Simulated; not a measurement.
# Sr2CrSO2, r2SCANh: a self-consistent calculation at fixed positions

Program: an electronic-structure code (development build), plane waves with its own PAW datasets. The cell is a known structure type with other elements put in, at an estimated volume. It was generated, and needn't be a real material.

## Input

Lengths are in Å, energies in eV and positions fractional. Keys for the starting density, mixing and convergence are left out.

```yaml
crystal:
  lattice:
    - [1.937144, 3.355229, 0.0]
    - [-1.937144, 3.355229, 0.0]
    - [-1.937144, 1.118406, 9.151187]
  atoms:
    - { symbol: Sr, position: [0.7467, 0.5066, 0.2401] }
    - { symbol: Sr, position: [0.2533, 0.4934, 0.7599] }
    - { symbol: Cr, position: [0.5, 0.0, 0.5], spin: 3.0 }
    - { symbol: S, position: [0.0, 0.0, 0.0] }
    - { symbol: O, position: [0.436, 0.128, 0.308] }
    - { symbol: O, position: [0.564, 0.872, 0.692] }
kpoints:
  mp_grid: { grid: [3, 3, 1], shift: [0, 0, 0] }
magnetization:
  spin_polarized: true
scf:
  occupations: { method: fermi_dirac }
hamiltonian:
  pseudopotentials: { kind: paw }
  xc: r2scanh
basis:
  ecutwfc: 500
```

## Result

The hybrid ran on the mesh above. Its free energy and density were then corrected to a 5×6×2 mesh, by adding the change that an r2SCAN run showed between the two meshes.

- Free energy: -12540.6170 eV per cell, -2090.1028 eV per atom (its zero depends on the PAW datasets)
- Valence electrons: 52
- Spin: collinear
- Total spin moment of the cell: about 3.2 μB

Electrons near each atom are the smooth valence density's integral over a sphere (radii in Å: Sr 1.40, Cr 1.40, S 1.32, O 0.95). The spheres may overlap, only waves up to 11 Å⁻¹ are summed, and the values aren't ionic charges. The spin moments are the program's own, from other spheres that don't overlap.

| Atom | Electrons | Spin moment, μB |
|---|---|---|
| Sr 1 | 8.20 | 0.00 |
| Sr 2 | 8.20 | 0.00 |
| Cr 3 | 14.14 | 2.22 |
| S 4 | 5.20 | -0.52 |
| O 5 | 5.84 | -0.03 |
| O 6 | 5.84 | -0.03 |

Long-wave Fourier components of the smooth valence density, as its integral over the cell times exp(-iG·r), in electrons:

| h k l | d, Å | Re | Im |
|---|---|---|---|
| 0 0 1 | 9.151 | -10.6 | 0.00 |
| 0 0 2 | 4.576 | -5.80 | 0.00 |
| 0 1 1 | 3.330 | -16.0 | 0.00 |
| 1 0 0 | 3.330 | -15.9 | 0.00 |
| 1 1 0 | 3.330 | -15.9 | 0.00 |
| 0 1 0 | 3.259 | 9.24 | 0.00 |
| 1 0 -1 | 3.259 | 9.22 | 0.00 |
| 1 1 1 | 3.259 | 9.25 | 0.00 |
| 0 0 3 | 3.050 | -0.27 | 0.00 |
| 0 1 2 | 3.014 | 21.0 | 0.00 |
| 1 0 1 | 3.014 | 21.0 | 0.00 |
| 1 1 -1 | 3.014 | 21.1 | 0.00 |
| 0 1 -1 | 2.863 | -3.71 | 0.00 |
| 1 0 -2 | 2.863 | -3.69 | 0.00 |

This state isn't known to be the ground state. A hybrid can settle in a wrong state on a partly filled d or f shell, so these values are doubtful.
